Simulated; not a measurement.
# Se2YRb, PBE: a self-consistent calculation at fixed positions

Program: an electronic-structure code (development build), plane waves with its own PAW datasets. The cell is a known structure type with other elements put in, then strained and with its atoms displaced. It was generated, and needn't be a real material.

## Input

Lengths are in Å, energies in eV and positions fractional. Keys for the starting density, mixing and convergence are left out.

```yaml
crystal:
  lattice:
    - [1.972011, 3.575799, -0.014442]
    - [-2.065472, 3.629759, 0.086558]
    - [-0.157384, -2.32413, 7.710834]
  atoms:
    - { symbol: Se, position: [0.334784, 0.226772, 0.73057] }
    - { symbol: Se, position: [0.768993, 0.697717, 0.247005] }
    - { symbol: "Y", position: [0.396353, 0.582705, 0.506482] }
    - { symbol: Rb, position: [0.018574, 0.043883, 0.027688] }
kpoints:
  mp_grid: { grid: [5, 5, 3], shift: [0.0, 0.0, 0.0] }
magnetization:
  spin_polarized: false
scf:
  occupations: { method: fermi_dirac }
  lower_state_search: "off"
hamiltonian:
  pseudopotentials: { kind: paw }
  xc: pbe
basis:
  ecutwfc: 420
```

## Result

- Free energy: -18059.4385 eV per cell, -4514.8596 eV per atom (its zero depends on the PAW datasets)
- Energy extrapolated to zero smearing: -18059.4385 eV per cell
- Valence electrons: 52
- k-points at the start of the run: 38
- Spin: not polarised

Electrons near each atom are the smooth valence density's integral over a sphere (radii in Å: Se 1.40, Y 1.40, Rb 1.40). The spheres may overlap, only waves up to 11 Å⁻¹ are summed, and the values aren't ionic charges.

| Atom | Electrons |
|---|---|
| Se 1 | 15.11 |
| Se 2 | 15.16 |
| Y 3 | 8.79 |
| Rb 4 | 7.60 |

Long-wave Fourier components of the smooth valence density, as its integral over the cell times exp(-iG·r), in electrons:

| h k l | d, Å | Re | Im |
|---|---|---|---|
| 0 0 1 | 7.727 | -3.36 | -1.09 |
| 0 0 2 | 3.863 | -13.2 | -5.91 |
| 1 1 -1 | 3.548 | 7.09 | -3.50 |
| 0 1 0 | 3.545 | -2.63 | 1.20 |
| 1 1 0 | 3.458 | -12.2 | 0.96 |
| 1 0 0 | 3.426 | -4.49 | -2.66 |
| 1 0 -1 | 3.365 | -11.6 | 12.9 |
| 0 1 -1 | 3.352 | -12.9 | -7.05 |
| 0 1 1 | 3.106 | 29.9 | 2.05 |
| 1 1 -2 | 3.033 | 29.1 | -3.72 |
| 1 0 1 | 2.941 | 28.8 | -3.64 |
| 1 1 1 | 2.871 | -6.67 | -2.47 |
| 1 0 -2 | 2.829 | 5.86 | -5.40 |
| 0 1 -2 | 2.753 | 3.46 | 2.67 |

This state isn't known to be the ground state.
